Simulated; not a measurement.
# Te6Mo6Ag, PBE: a self-consistent calculation at fixed positions

Program: an electronic-structure code (development build), plane waves with its own PAW datasets. The cell is disordered. It was generated, and needn't be a real material.

## Input

Lengths are in Å, energies in eV and positions fractional. Keys for the starting density, mixing and convergence are left out.

```yaml
crystal:
  lattice:
    - [6.895925, -0.908194, -0.68527]
    - [0.320151, 6.57884, -0.427407]
    - [0.349521, 0.263446, 7.524036]
  atoms:
    - { symbol: Te, position: [0.15545, 0.361405, 0.782482] }
    - { symbol: Te, position: [0.147952, 0.173642, 0.426464] }
    - { symbol: Mo, position: [0.724722, 0.441983, 0.730048] }
    - { symbol: Mo, position: [0.371644, 0.578234, 0.501721] }
    - { symbol: Ag, position: [0.901951, 0.008699, 0.713998] }
    - { symbol: Mo, position: [0.480955, 0.49042, 0.111789] }
    - { symbol: Mo, position: [0.382526, 0.007636, 0.14495] }
    - { symbol: Te, position: [0.225129, 0.785169, 0.821799] }
    - { symbol: Te, position: [0.760388, 0.747346, 0.41146] }
    - { symbol: Te, position: [0.786242, 0.820436, 0.038694] }
    - { symbol: Te, position: [0.765845, 0.171058, 0.282018] }
    - { symbol: Mo, position: [0.043193, 0.52588, 0.205469] }
    - { symbol: Mo, position: [0.492728, 0.033552, 0.605604] }
kpoints:
  mp_grid: { grid: [3, 3, 3], shift: [0.5, 0.0, 0.5] }
magnetization:
  spin_polarized: false
scf:
  occupations: { method: fermi_dirac }
  lower_state_search: "off"
hamiltonian:
  pseudopotentials: { kind: paw }
  xc: pbe
basis:
  ecutwfc: 420
```

## Result

- Free energy: -79189.1637 eV per cell, -6091.4741 eV per atom (its zero depends on the PAW datasets)
- Energy extrapolated to zero smearing: -79188.8062 eV per cell
- Valence electrons: 199
- k-points at the start of the run: 14
- Spin: not polarised

Electrons near each atom are the smooth valence density's integral over a sphere (radii in Å: Te 1.40, Mo 1.40, Ag 1.40). The spheres may overlap, only waves up to 11 Å⁻¹ are summed, and the values aren't ionic charges.

| Atom | Electrons |
|---|---|
| Te 1 | 14.06 |
| Te 2 | 14.14 |
| Mo 3 | 12.10 |
| Mo 4 | 12.23 |
| Ag 5 | 18.08 |
| Mo 6 | 12.12 |
| Mo 7 | 12.17 |
| Te 8 | 14.09 |
| Te 9 | 14.08 |
| Te 10 | 14.07 |
| Te 11 | 14.09 |
| Mo 12 | 12.21 |
| Mo 13 | 12.20 |

Long-wave Fourier components of the smooth valence density, as its integral over the cell times exp(-iG·r), in electrons:

| h k l | d, Å | Re | Im |
|---|---|---|---|
| 0 0 1 | 7.521 | -12.1 | 2.85 |
| 1 0 0 | 6.957 | 6.04 | 4.64 |
| 0 1 0 | 6.578 | 8.01 | 3.41 |
| 1 0 -1 | 5.264 | -10.0 | -11.9 |
| 0 1 -1 | 5.032 | -5.96 | 7.59 |
| 1 -1 0 | 4.975 | 13.8 | 19.6 |
| 1 0 1 | 4.963 | 10.7 | 9.33 |
| 0 1 1 | 4.875 | -8.32 | 18.6 |
| 1 1 0 | 4.606 | -4.98 | 6.33 |
| 1 -1 -1 | 4.184 | -6.35 | -12.5 |
| 1 -1 1 | 4.115 | -10.1 | -10.3 |
| 1 1 -1 | 4.040 | 0.11 | -10.4 |
| 1 1 1 | 3.825 | 2.04 | 26.5 |
| 0 0 2 | 3.760 | -25.0 | -10.0 |

This state isn't known to be the ground state.
